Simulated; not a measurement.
# Zr2Ag4, PBEsol: a self-consistent calculation at fixed positions

Program: an electronic-structure code (development build), plane waves with its own PAW datasets. The cell is a known structure type with other elements put in, at an estimated volume. It was generated, and needn't be a real material.

## Input

Lengths are in Å, energies in eV and positions fractional. Keys for the starting density, mixing and convergence are left out.

```yaml
crystal:
  lattice:
    - [0.0, 3.785359, 3.785359]
    - [3.785359, 0.0, 3.785359]
    - [3.785359, 3.785359, 0.0]
  atoms:
    - { symbol: Zr, position: [0.0, 0.0, 0.0] }
    - { symbol: Zr, position: [0.25, 0.25, 0.25] }
    - { symbol: Ag, position: [0.625, 0.625, 0.625] }
    - { symbol: Ag, position: [0.125, 0.625, 0.625] }
    - { symbol: Ag, position: [0.625, 0.625, 0.125] }
    - { symbol: Ag, position: [0.625, 0.125, 0.625] }
kpoints:
  mp_grid: { grid: [4, 4, 4], shift: [0.0, 0.0, 0.0] }
magnetization:
  spin_polarized: false
scf:
  occupations: { method: fermi_dirac }
  lower_state_search: "off"
hamiltonian:
  pseudopotentials: { kind: paw }
  xc: pbesol
basis:
  ecutwfc: 420
```

## Result

- Free energy: -38345.6820 eV per cell, -6390.9470 eV per atom (its zero depends on the PAW datasets)
- Energy extrapolated to zero smearing: -38345.5282 eV per cell
- Valence electrons: 100
- k-points at the start of the run: 8
- Spin: not polarised

Electrons near each atom are the smooth valence density's integral over a sphere (radii in Å: Zr 1.40, Ag 1.40). The spheres may overlap, only waves up to 11 Å⁻¹ are summed, and the values aren't ionic charges.

| Atom | Electrons |
|---|---|
| Zr 1 | 9.91 |
| Zr 2 | 9.91 |
| Ag 3 | 18.35 |
| Ag 4 | 18.35 |
| Ag 5 | 18.35 |
| Ag 6 | 18.35 |

Long-wave Fourier components of the smooth valence density, as its integral over the cell times exp(-iG·r), in electrons:

| h k l | d, Å | Re | Im |
|---|---|---|---|
| 0 0 1 | 4.371 | -13.6 | 13.6 |
| 0 1 0 | 4.371 | -13.6 | 13.6 |
| 1 0 0 | 4.371 | -13.6 | 13.6 |
| 1 1 1 | 4.371 | -13.6 | -13.6 |
| 0 1 -1 | 2.677 | 10.1 | 0.00 |
| 1 0 -1 | 2.677 | 10.1 | 0.00 |
| 1 1 2 | 2.677 | 10.1 | 0.00 |
| 1 2 1 | 2.677 | 10.1 | 0.00 |
| 1 -1 0 | 2.677 | 10.1 | 0.00 |
| 2 1 1 | 2.677 | 10.1 | 0.00 |
| 0 1 2 | 2.283 | 17.9 | 17.9 |
| 0 2 1 | 2.283 | 17.9 | 17.9 |
| 1 0 2 | 2.283 | 17.9 | 17.9 |
| 1 1 -1 | 2.283 | 17.9 | -17.9 |

This state isn't known to be the ground state.
